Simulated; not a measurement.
# YCl6LiK2, a composed functional: a self-consistent calculation at fixed positions

Program: an electronic-structure code (development build), plane waves with its own PAW datasets. The cell is a known structure type with other elements put in, at an estimated volume, with no exact symmetry. It was generated, and needn't be a real material.

## Input

Lengths are in Å, energies in eV and positions fractional. Keys for the starting density, mixing and convergence are left out.

```yaml
crystal:
  lattice:
    - [0.00329374, 4.97102825, 4.92847429]
    - [5.01303902, -0.00665662, 4.93842366]
    - [5.02942082, 4.99735942, -0.02303842]
  atoms:
    - { symbol: "Y", position: [4.1e-05, 0.999101, 0.99975] }
    - { symbol: Cl, position: [0.742034, 0.245599, 0.260357] }
    - { symbol: Cl, position: [0.246777, 0.745374, 0.257081] }
    - { symbol: Cl, position: [0.250925, 0.749749, 0.750781] }
    - { symbol: Cl, position: [0.754001, 0.246382, 0.751742] }
    - { symbol: Cl, position: [0.254774, 0.248011, 0.749274] }
    - { symbol: Cl, position: [0.747212, 0.749088, 0.253445] }
    - { symbol: Li, position: [0.498128, 0.497226, 0.49887] }
    - { symbol: K, position: [0.25135, 0.246955, 0.248858] }
    - { symbol: K, position: [0.74323, 0.759278, 0.747316] }
kpoints:
  mp_grid: { grid: [3, 3, 3], shift: [0.5, 0.5, 0.5] }
magnetization:
  spin_polarized: false
scf:
  occupations: { method: cold, width: 0.0625 }
  lower_state_search: "off"
hamiltonian:
  pseudopotentials: { kind: paw }
  xc: { exchange: { b88: 0.55, rpw86: 0.45 }, correlation: lyp }
basis:
  ecutwfc: 420
```

## Result

- Free energy: -13736.9991 eV per cell, -1373.6999 eV per atom (its zero depends on the PAW datasets)
- Energy extrapolated to zero smearing: -13736.9991 eV per cell
- Valence electrons: 74
- k-points at the start of the run: 14
- Spin: not polarised

Electrons near each atom are the smooth valence density's integral over a sphere (radii in Å: Y 1.40, Cl 1.28, Li 1.40, K 1.40). The spheres may overlap, only waves up to 11 Å⁻¹ are summed, and the values aren't ionic charges.

| Atom | Electrons |
|---|---|
| Y 1 | 9.11 |
| Cl 2 | 6.29 |
| Cl 3 | 6.30 |
| Cl 4 | 6.30 |
| Cl 5 | 6.31 |
| Cl 6 | 6.31 |
| Cl 7 | 6.30 |
| Li 8 | 2.80 |
| K 9 | 7.78 |
| K 10 | 7.78 |

Long-wave Fourier components of the smooth valence density, as its integral over the cell times exp(-iG·r), in electrons:

| h k l | d, Å | Re | Im |
|---|---|---|---|
| 0 0 1 | 5.780 | 5.30 | 0.00 |
| 0 1 0 | 5.755 | 6.80 | 0.00 |
| 1 1 1 | 5.744 | 6.10 | -0.04 |
| 1 0 0 | 5.739 | 5.35 | -0.04 |
| 0 1 1 | 5.019 | 7.51 | 0.44 |
| 1 0 1 | 4.987 | 7.50 | -0.32 |
| 1 1 0 | 4.945 | 7.41 | 0.78 |
| 1 1 2 | 3.545 | 10.9 | 0.85 |
| 1 -1 0 | 3.531 | 10.8 | 0.42 |
| 1 0 -1 | 3.527 | 10.9 | -0.25 |
| 0 1 -1 | 3.523 | 10.8 | -0.52 |
| 1 2 1 | 3.518 | 10.8 | 0.09 |
| 2 1 1 | 3.500 | 10.8 | 0.81 |
| 0 1 2 | 3.028 | 3.09 | -0.02 |

This state isn't known to be the ground state.
